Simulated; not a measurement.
# FeCl2, r2SCAN +U: a self-consistent calculation at fixed positions

Program: an electronic-structure code (development build), plane waves with its own PAW datasets. The cell is a known structure type with other elements put in, then strained and with its atoms displaced. It was generated, and needn't be a real material.

## Input

Lengths are in Å, energies in eV and positions fractional. Keys for the starting density, mixing and convergence are left out.

```yaml
crystal:
  lattice:
    - [1.707349, 2.958434, -0.000245]
    - [-1.706692, 2.958055, -0.002276]
    - [0.003395, -0.002432, 5.698017]
  atoms:
    - { symbol: Fe, position: [0.035259, 0.992373, 0.037228] }
    - { symbol: Cl, position: [0.299633, 0.306746, 0.235468] }
    - { symbol: Cl, position: [0.697736, 0.740656, 0.755712] }
kpoints:
  mp_grid: { grid: [6, 6, 3], shift: [0.0, 0.0, 0.0] }
magnetization:
  spin_polarized: true
scf:
  occupations: { method: gaussian, width: 0.2457 }
hamiltonian:
  pseudopotentials: { kind: paw }
  xc: r2scan
  hubbard:
    projectors: all-electron-ortho-atomic
    sites: [{ species: Fe, l: d, u_eff: 5.52 }]
basis:
  ecutwfc: 500
```

## Result

- Free energy: -6654.4049 eV per cell, -2218.1350 eV per atom (its zero depends on the PAW datasets)
- Energy extrapolated to zero smearing: -6654.4049 eV per cell
- Valence electrons: 30
- k-points at the start of the run: 56
- Spin: collinear
- Total spin moment of the cell: about 4.0 μB

Electrons near each atom are the smooth valence density's integral over a sphere (radii in Å: Fe 1.40, Cl 1.28). The spheres may overlap, only waves up to 11 Å⁻¹ are summed, and the values aren't ionic charges. The spin moments are the program's own, from other spheres that don't overlap.

| Atom | Electrons | Spin moment, μB |
|---|---|---|
| Fe 1 | 15.53 | 3.38 |
| Cl 2 | 6.52 | 0.08 |
| Cl 3 | 6.31 | 0.09 |

Eigenvalues of the Hubbard occupation matrices (spin up; spin down):

- Fe 1 3d: 0.99 1.00 1.00 1.00 1.00; 0.04 0.04 0.07 0.16 0.99

Long-wave Fourier components of the smooth valence density, as the integral over the cell of the density times exp(-iG·r), in electrons:

| h k l | d, Å | Re | Im |
|---|---|---|---|
| 0 0 1 | 5.698 | 14.5 | -3.17 |
| 1 1 0 | 2.958 | 5.07 | -1.10 |
| 1 0 0 | 2.957 | 8.74 | -2.49 |
| 0 1 0 | 2.957 | 9.76 | 0.72 |
| 0 0 2 | 2.849 | 3.39 | -5.37 |
| 1 1 -1 | 2.626 | 7.23 | 1.15 |
| 0 1 -1 | 2.626 | 15.4 | 1.95 |
| 1 0 1 | 2.626 | 3.86 | -4.83 |
| 1 1 1 | 2.625 | 12.1 | -4.44 |
| 1 0 -1 | 2.624 | 15.6 | 0.03 |
| 0 1 1 | 2.623 | 4.68 | -1.26 |
| 0 1 -2 | 2.053 | 8.59 | 4.10 |
| 1 1 -2 | 2.053 | 10.6 | 2.04 |
| 1 0 2 | 2.052 | 7.16 | -5.52 |

This state isn't known to be the ground state.
